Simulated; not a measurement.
# SbSe2Tl, r2SCAN: a self-consistent calculation at fixed positions

Program: an electronic-structure code (development build), plane waves with its own PAW datasets. The cell is a known structure type with other elements put in, at an estimated volume. It was generated, and needn't be a real material. It carries a charge of +1 e.

## Input

Lengths are in Å, energies in eV and positions fractional. Keys for the starting density, mixing and convergence are left out.

```yaml
crystal:
  lattice:
    - [2.057848, 3.564296, 0.0]
    - [-2.057848, 3.564296, 0.0]
    - [-2.057848, 1.188095, 7.784484]
  atoms:
    - { symbol: Sb, position: [0.0, 0.0, 0.0], spin: 0.25 }
    - { symbol: Se, position: [0.264, 0.472, 0.792], spin: 0.25 }
    - { symbol: Se, position: [0.736, 0.528, 0.208], spin: 0.25 }
    - { symbol: Tl, position: [0.5, 0.0, 0.5], spin: 0.25 }
kpoints:
  mp_grid: { grid: [5, 5, 3], shift: [0.0, 0.0, 0.0] }
magnetization:
  spin_polarized: true
scf:
  occupations: { method: fermi_dirac, width: 0.0403 }
hamiltonian:
  pseudopotentials: { kind: paw }
  xc: r2scan
basis:
  ecutwfc: 500
total_charge: 1.0
```

## Result

- Free energy: -28923.3466 eV per cell, -7230.8366 eV per atom (its zero depends on the PAW datasets)
- Energy extrapolated to zero smearing: -28923.3369 eV per cell
- Valence electrons: 59
- k-points at the start of the run: 38 (the crystal's symmetry wasn't imposed)
- Spin: collinear, with every site's spin moment under 0.01 μB

Electrons near each atom are the smooth valence density's integral over a sphere (radii in Å: Sb 1.40, Se 1.40, Tl 1.40). The spheres may overlap, only waves up to 11 Å⁻¹ are summed, and the values aren't ionic charges.

| Atom | Electrons |
|---|---|
| Sb 1 | 12.67 |
| Se 2 | 14.78 |
| Se 3 | 14.78 |
| Tl 4 | 11.07 |

Long-wave Fourier components of the smooth valence density, as the integral over the cell of the density times exp(-iG·r), in electrons:

| h k l | d, Å | Re | Im |
|---|---|---|---|
| 0 0 1 | 7.785 | 9.72 | 0.00 |
| 0 0 2 | 3.892 | -2.51 | 0.00 |
| 0 1 1 | 3.523 | -0.29 | 0.00 |
| 1 0 0 | 3.523 | -0.29 | 0.00 |
| 1 1 0 | 3.523 | -0.29 | 0.00 |
| 0 1 0 | 3.409 | -5.62 | 0.00 |
| 1 0 -1 | 3.409 | -5.61 | 0.00 |
| 1 1 1 | 3.409 | -5.61 | 0.00 |
| 1 1 -1 | 3.042 | 36.5 | 0.00 |
| 0 1 2 | 3.042 | 36.4 | 0.00 |
| 1 0 1 | 3.042 | 36.5 | 0.00 |
| 0 1 -1 | 2.833 | -7.06 | 0.00 |
| 1 0 -2 | 2.833 | -7.06 | 0.00 |
| 1 1 2 | 2.833 | -7.06 | 0.00 |

This state isn't known to be the ground state.
